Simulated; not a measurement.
# Rb3Br6Sc, r2SCAN: a self-consistent calculation at fixed positions

Program: an electronic-structure code (development build), plane waves with its own PAW datasets. The cell is a known structure type with other elements put in, at an estimated volume. It was generated, and needn't be a real material.

## Input

Lengths are in Å, energies in eV and positions fractional. Keys for the starting density, mixing and convergence are left out.

```yaml
crystal:
  lattice:
    - [0.0, 5.55135, 5.55135]
    - [5.55135, 0.0, 5.55135]
    - [5.55135, 5.55135, 0.0]
  atoms:
    - { symbol: Rb, position: [0.25, 0.25, 0.25] }
    - { symbol: Rb, position: [0.75, 0.75, 0.75] }
    - { symbol: Rb, position: [0.5, 0.5, 0.5] }
    - { symbol: Br, position: [0.2299, 0.7701, 0.7701] }
    - { symbol: Br, position: [0.7701, 0.2299, 0.7701] }
    - { symbol: Br, position: [0.7701, 0.2299, 0.2299] }
    - { symbol: Br, position: [0.2299, 0.7701, 0.2299] }
    - { symbol: Br, position: [0.7701, 0.7701, 0.2299] }
    - { symbol: Br, position: [0.2299, 0.2299, 0.7701] }
    - { symbol: Sc, position: [0.0, 0.0, 0.0] }
kpoints:
  mp_grid: { grid: [3, 3, 3], shift: [0.0, 0.0, 0.0] }
magnetization:
  spin_polarized: false
scf:
  occupations: { method: methfessel_paxton, width: 0.0684 }
  lower_state_search: "off"
hamiltonian:
  pseudopotentials: { kind: paw }
  xc: r2scan
basis:
  ecutwfc: 500
```

## Result

- Free energy: -28750.8371 eV per cell, -2875.0837 eV per atom (its zero depends on the PAW datasets)
- Energy extrapolated to zero smearing: -28750.8371 eV per cell
- Valence electrons: 80
- k-points at the start of the run: 4
- Spin: not polarised

Electrons near each atom are the smooth valence density's integral over a sphere (radii in Å: Rb 1.40, Br 1.40, Sc 1.40). The spheres may overlap, only waves up to 11 Å⁻¹ are summed, and the values aren't ionic charges.

| Atom | Electrons |
|---|---|
| Rb 1 | 7.42 |
| Rb 2 | 7.42 |
| Rb 3 | 7.58 |
| Br 4 | 6.19 |
| Br 5 | 6.19 |
| Br 6 | 6.19 |
| Br 7 | 6.19 |
| Br 8 | 6.19 |
| Br 9 | 6.19 |
| Sc 10 | 9.67 |

Long-wave Fourier components of the smooth valence density, as its integral over the cell times exp(-iG·r), in electrons:

| h k l | d, Å | Re | Im |
|---|---|---|---|
| 0 0 1 | 6.410 | 6.44 | 0.00 |
| 0 1 0 | 6.410 | 6.44 | 0.00 |
| 1 0 0 | 6.410 | 6.44 | 0.00 |
| 1 1 1 | 6.410 | 6.44 | 0.00 |
| 0 1 1 | 5.551 | 13.6 | 0.00 |
| 1 0 1 | 5.551 | 13.6 | 0.00 |
| 1 1 0 | 5.551 | 13.6 | 0.00 |
| 0 1 -1 | 3.925 | 15.9 | 0.00 |
| 1 0 -1 | 3.925 | 15.9 | 0.00 |
| 1 1 2 | 3.925 | 15.9 | 0.00 |
| 1 2 1 | 3.925 | 15.9 | 0.00 |
| 1 -1 0 | 3.925 | 15.9 | 0.00 |
| 2 1 1 | 3.925 | 15.9 | 0.00 |
| 1 1 -1 | 3.348 | 1.17 | 0.00 |

This state isn't known to be the ground state.
